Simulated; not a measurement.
# K2F6RhNa, PBE: a self-consistent calculation at fixed positions

Program: an electronic-structure code (development build), plane waves with its own PAW datasets. The cell matches entry 1539957 of the Crystallography Open Database, at 1.006 times its volume per atom.

## Input

Lengths are in Å, energies in eV and positions fractional. Keys for the starting density, mixing and convergence are left out.

```yaml
crystal:
  lattice:
    - [0.0, 4.188708, 4.188708]
    - [4.188708, 0.0, 4.188708]
    - [4.188708, 4.188708, 0.0]
  atoms:
    - { symbol: K, position: [0.25, 0.25, 0.25] }
    - { symbol: K, position: [0.75, 0.75, 0.75] }
    - { symbol: F, position: [0.762, 0.238, 0.238] }
    - { symbol: F, position: [0.238, 0.762, 0.238] }
    - { symbol: F, position: [0.238, 0.762, 0.762] }
    - { symbol: F, position: [0.762, 0.238, 0.762] }
    - { symbol: F, position: [0.238, 0.238, 0.762] }
    - { symbol: F, position: [0.762, 0.762, 0.238] }
    - { symbol: Rh, position: [0.0, 0.0, 0.0] }
    - { symbol: Na, position: [0.5, 0.5, 0.5] }
kpoints:
  mp_grid: { grid: [4, 4, 4], shift: [0.0, 0.0, 0.0] }
magnetization:
  spin_polarized: false
scf:
  occupations: { method: fermi_dirac }
  lower_state_search: "off"
hamiltonian:
  pseudopotentials: { kind: paw }
  xc: pbe
basis:
  ecutwfc: 420
```

## Result

- Free energy: -15822.2065 eV per cell, -1582.2207 eV per atom (its zero depends on the PAW datasets)
- Energy extrapolated to zero smearing: -15822.2065 eV per cell
- Valence electrons: 86
- k-points at the start of the run: 8
- Spin: not polarised

Electrons near each atom are the smooth valence density's integral over a sphere (radii in Å: K 1.40, F 0.96, Rh 1.40, Na 1.40). The spheres may overlap, only waves up to 11 Å⁻¹ are summed, and the values aren't ionic charges.

| Atom | Electrons |
|---|---|
| K 1 | 7.81 |
| K 2 | 7.81 |
| F 3 | 6.71 |
| F 4 | 6.71 |
| F 5 | 6.71 |
| F 6 | 6.71 |
| F 7 | 6.71 |
| F 8 | 6.71 |
| Rh 9 | 16.61 |
| Na 10 | 8.60 |

Long-wave Fourier components of the smooth valence density, as its integral over the cell times exp(-iG·r), in electrons:

| h k l | d, Å | Re | Im |
|---|---|---|---|
| 0 0 1 | 4.837 | 8.93 | 0.00 |
| 0 1 0 | 4.837 | 8.93 | 0.00 |
| 1 0 0 | 4.837 | 8.93 | 0.00 |
| 1 1 1 | 4.837 | 8.93 | 0.00 |
| 0 1 1 | 4.189 | 20.3 | 0.00 |
| 1 0 1 | 4.189 | 20.3 | 0.00 |
| 1 1 0 | 4.189 | 20.3 | 0.00 |
| 0 1 -1 | 2.962 | 16.3 | 0.00 |
| 1 0 -1 | 2.962 | 16.3 | 0.00 |
| 1 1 2 | 2.962 | 16.3 | 0.00 |
| 1 2 1 | 2.962 | 16.3 | 0.00 |
| 1 -1 0 | 2.962 | 16.3 | 0.00 |
| 2 1 1 | 2.962 | 16.3 | 0.00 |
| 0 1 2 | 2.526 | 2.12 | 0.00 |

This state isn't known to be the ground state.
